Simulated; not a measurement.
# N2CeSr, a composed functional: a self-consistent calculation at fixed positions

Program: an electronic-structure code (development build), plane waves with its own PAW datasets. The cell is strained, with displaced atoms. It was generated, and needn't be a real material.

## Input

Lengths are in Å, energies in eV and positions fractional. Keys for the starting density, mixing and convergence are left out.

```yaml
crystal:
  lattice:
    - [1.80101, 3.138936, 0.000948]
    - [-1.805223, 3.141369, -0.01232]
    - [-1.781889, 1.037079, 6.017083]
  atoms:
    - { symbol: "N", position: [0.228636, 0.521424, 0.707531] }
    - { symbol: "N", position: [0.765343, 0.47705, 0.292172] }
    - { symbol: Ce, position: [0.499392, 0.997824, 0.500113] }
    - { symbol: Sr, position: [0.003333, 0.016053, 0.999269] }
kpoints:
  mp_grid: { grid: [4, 4, 2], shift: [0, 0, 0] }
magnetization:
  spin_polarized: false
scf:
  occupations: { method: fermi_dirac, width: 0.0267 }
hamiltonian:
  pseudopotentials: { kind: paw }
  xc: { preset: r2scan0, exx: 0.11 }
basis:
  ecutwfc: 500
```

## Result

The hybrid ran on the mesh above. Its free energy and density were then corrected to a 6×6×3 mesh, by adding the change that an r2SCAN run showed between the two meshes.

- Free energy: -10918.9705 eV per cell, -2729.7426 eV per atom (its zero depends on the PAW datasets)
- Valence electrons: 32
- k-points at the start of the run: 20
- Spin: not polarised

Electrons near each atom are the smooth valence density's integral over a sphere (radii in Å: N 1.02, Ce 1.40, Sr 1.40). The spheres may overlap, only waves up to 11 Å⁻¹ are summed, and the values aren't ionic charges.

| Atom | Electrons |
|---|---|
| N 1 | 4.82 |
| N 2 | 4.81 |
| Ce 3 | 9.38 |
| Sr 4 | 8.12 |

Long-wave Fourier components of the smooth valence density, as its integral over the cell times exp(-iG·r), in electrons:

| h k l | d, Å | Re | Im |
|---|---|---|---|
| 0 0 1 | 6.026 | -3.77 | 0.04 |
| 1 1 0 | 3.096 | 0.28 | -0.66 |
| 1 0 0 | 3.082 | 1.00 | -0.10 |
| 0 1 1 | 3.079 | 1.06 | -0.52 |
| 0 0 2 | 3.013 | 3.01 | 0.02 |
| 0 1 0 | 2.964 | 2.01 | -0.44 |
| 1 1 1 | 2.963 | 2.14 | -0.64 |
| 1 0 -1 | 2.950 | 2.02 | -0.22 |
| 1 1 -1 | 2.583 | 13.0 | -0.28 |
| 1 0 1 | 2.576 | 12.8 | 0.06 |
| 0 1 2 | 2.563 | 12.7 | -0.27 |
| 0 1 -1 | 2.376 | 2.77 | -0.38 |
| 1 1 2 | 2.366 | 3.25 | -0.35 |
| 1 0 -2 | 2.359 | 2.83 | -0.07 |

This state isn't known to be the ground state.
